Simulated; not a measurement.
# O4Sr4Co4, a composed functional: a self-consistent calculation at fixed positions

Program: an electronic-structure code (development build), plane waves with its own PAW datasets. The cell is a known structure type with other elements put in, at an estimated volume. It was generated, and needn't be a real material.

## Input

Lengths are in Å, energies in eV and positions fractional. Keys for the starting density, mixing and convergence are left out.

```yaml
crystal:
  lattice:
    - [0.0, 0.0, 4.89543299]
    - [4.64908868, -4.64908868, 2.44771649]
    - [4.64908868, 4.64908868, -2.44771649]
  atoms:
    - { symbol: O, position: [0.75, 0.18, 0.18] }
    - { symbol: O, position: [0.07, 0.18, 0.82] }
    - { symbol: O, position: [0.75, 0.82, 0.82] }
    - { symbol: O, position: [0.43, 0.82, 0.18] }
    - { symbol: Sr, position: [0.25, 0.18, 0.18] }
    - { symbol: Sr, position: [0.57, 0.18, 0.82] }
    - { symbol: Sr, position: [0.25, 0.82, 0.82] }
    - { symbol: Sr, position: [0.93, 0.82, 0.18] }
    - { symbol: Co, position: [0.897, 0.203, 0.497] }
    - { symbol: Co, position: [0.9, 0.497, 0.797] }
    - { symbol: Co, position: [0.603, 0.797, 0.503] }
    - { symbol: Co, position: [0.6, 0.503, 0.203] }
kpoints:
  mp_grid: { grid: [4, 3, 3], shift: [0.0, 0.0, 0.0] }
magnetization:
  spin_polarized: false
scf:
  occupations: { method: fermi_dirac }
  lower_state_search: "off"
hamiltonian:
  pseudopotentials: { kind: paw }
  xc: { exchange: { rpbe: 0.65, pbe: 0.35 }, correlation: lyp }
basis:
  ecutwfc: 420
```

## Result

- Free energy: -36990.4076 eV per cell, -3082.5340 eV per atom (its zero depends on the PAW datasets)
- Energy extrapolated to zero smearing: -36990.1257 eV per cell
- Valence electrons: 132
- k-points at the start of the run: 19
- Spin: not polarised

Electrons near each atom are the smooth valence density's integral over a sphere (radii in Å: O 0.95, Sr 1.40, Co 1.39). The spheres may overlap, only waves up to 11 Å⁻¹ are summed, and the values aren't ionic charges.

| Atom | Electrons |
|---|---|
| O 1 | 5.71 |
| O 2 | 5.71 |
| O 3 | 5.71 |
| O 4 | 5.71 |
| Sr 5 | 8.26 |
| Sr 6 | 8.26 |
| Sr 7 | 8.26 |
| Sr 8 | 8.26 |
| Co 9 | 16.35 |
| Co 10 | 16.35 |
| Co 11 | 16.35 |
| Co 12 | 16.35 |

Long-wave Fourier components of the smooth valence density, as its integral over the cell times exp(-iG·r), in electrons:

| h k l | d, Å | Re | Im |
|---|---|---|---|
| 0 0 1 | 6.575 | 1.15 | 0.00 |
| 0 1 0 | 6.575 | 1.15 | 0.00 |
| 0 1 -1 | 4.649 | -8.43 | 0.00 |
| 0 1 1 | 4.649 | -8.43 | 0.00 |
| 1 0 0 | 4.332 | 0.00 | 33.2 |
| 1 0 -1 | 4.332 | 0.00 | -33.2 |
| 1 1 0 | 4.332 | 0.00 | -33.2 |
| 1 1 -1 | 4.332 | 0.00 | 33.2 |
| 0 0 2 | 3.287 | -20.5 | 0.00 |
| 0 2 0 | 3.287 | -20.5 | 0.00 |
| 1 0 1 | 3.169 | 0.00 | 7.68 |
| 1 1 -2 | 3.169 | 0.00 | 7.68 |
| 1 -1 0 | 3.169 | 0.00 | 8.70 |
| 1 0 -2 | 3.169 | 0.00 | -8.70 |

This state isn't known to be the ground state.
